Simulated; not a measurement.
# Hf2Te2Ge2, PBE: a self-consistent calculation at fixed positions

Program: an electronic-structure code (development build), plane waves with its own PAW datasets. The cell is strained, with displaced atoms. It was generated, and needn't be a real material.

## Input

Lengths are in Å, energies in eV and positions fractional. Keys for the starting density, mixing and convergence are left out.

```yaml
crystal:
  lattice:
    - [3.8634, -0.14133, 0.002452]
    - [-0.14133, 3.802419, 0.041241]
    - [0.005387, 0.090582, 8.468989]
  atoms:
    - { symbol: Hf, position: [0.031338, 0.488705, 0.234205] }
    - { symbol: Hf, position: [0.495353, 0.970053, 0.737514] }
    - { symbol: Te, position: [0.932684, 0.50897, 0.598505] }
    - { symbol: Te, position: [0.503674, 0.044188, 0.390636] }
    - { symbol: Ge, position: [0.99893, 0.03336, 0.030722] }
    - { symbol: Ge, position: [0.488522, 0.549922, 0.01233] }
kpoints:
  mp_grid: { grid: [5, 5, 2], shift: [0.0, 0.5, 0.0] }
magnetization:
  spin_polarized: false
scf:
  occupations: { method: fermi_dirac }
  lower_state_search: "off"
hamiltonian:
  pseudopotentials: { kind: paw }
  xc: pbe
basis:
  ecutwfc: 420
```

## Result

- Free energy: -53994.5554 eV per cell, -8999.0926 eV per atom (its zero depends on the PAW datasets)
- Energy extrapolated to zero smearing: -53994.5357 eV per cell
- Valence electrons: 112
- k-points at the start of the run: 26
- Spin: not polarised

Electrons near each atom are the smooth valence density's integral over a sphere (radii in Å: Hf 1.40, Te 1.40, Ge 1.40). The spheres may overlap, only waves up to 11 Å⁻¹ are summed, and the values aren't ionic charges.

| Atom | Electrons |
|---|---|
| Hf 1 | 24.23 |
| Hf 2 | 23.96 |
| Te 3 | 14.33 |
| Te 4 | 14.33 |
| Ge 5 | 13.23 |
| Ge 6 | 13.18 |

Long-wave Fourier components of the smooth valence density, as its integral over the cell times exp(-iG·r), in electrons:

| h k l | d, Å | Re | Im |
|---|---|---|---|
| 0 0 1 | 8.467 | 3.26 | -4.33 |
| 0 0 2 | 4.234 | -12.9 | -13.0 |
| 1 0 0 | 3.856 | -1.27 | -0.33 |
| 0 1 0 | 3.794 | -0.49 | 0.96 |
| 1 0 1 | 3.512 | -2.06 | -31.2 |
| 1 0 -1 | 3.506 | 9.22 | 21.7 |
| 0 1 1 | 3.491 | -9.83 | 26.1 |
| 0 1 -1 | 3.435 | 4.72 | -21.1 |
| 0 1 2 | 2.856 | 1.44 | 14.5 |
| 1 0 2 | 2.854 | 3.27 | -15.0 |
| 1 0 -2 | 2.847 | -1.72 | 23.6 |
| 0 0 3 | 2.822 | 22.5 | -6.81 |
| 1 -1 0 | 2.810 | -31.1 | 6.35 |
| 0 1 -2 | 2.796 | -4.17 | -16.5 |

This state isn't known to be the ground state.
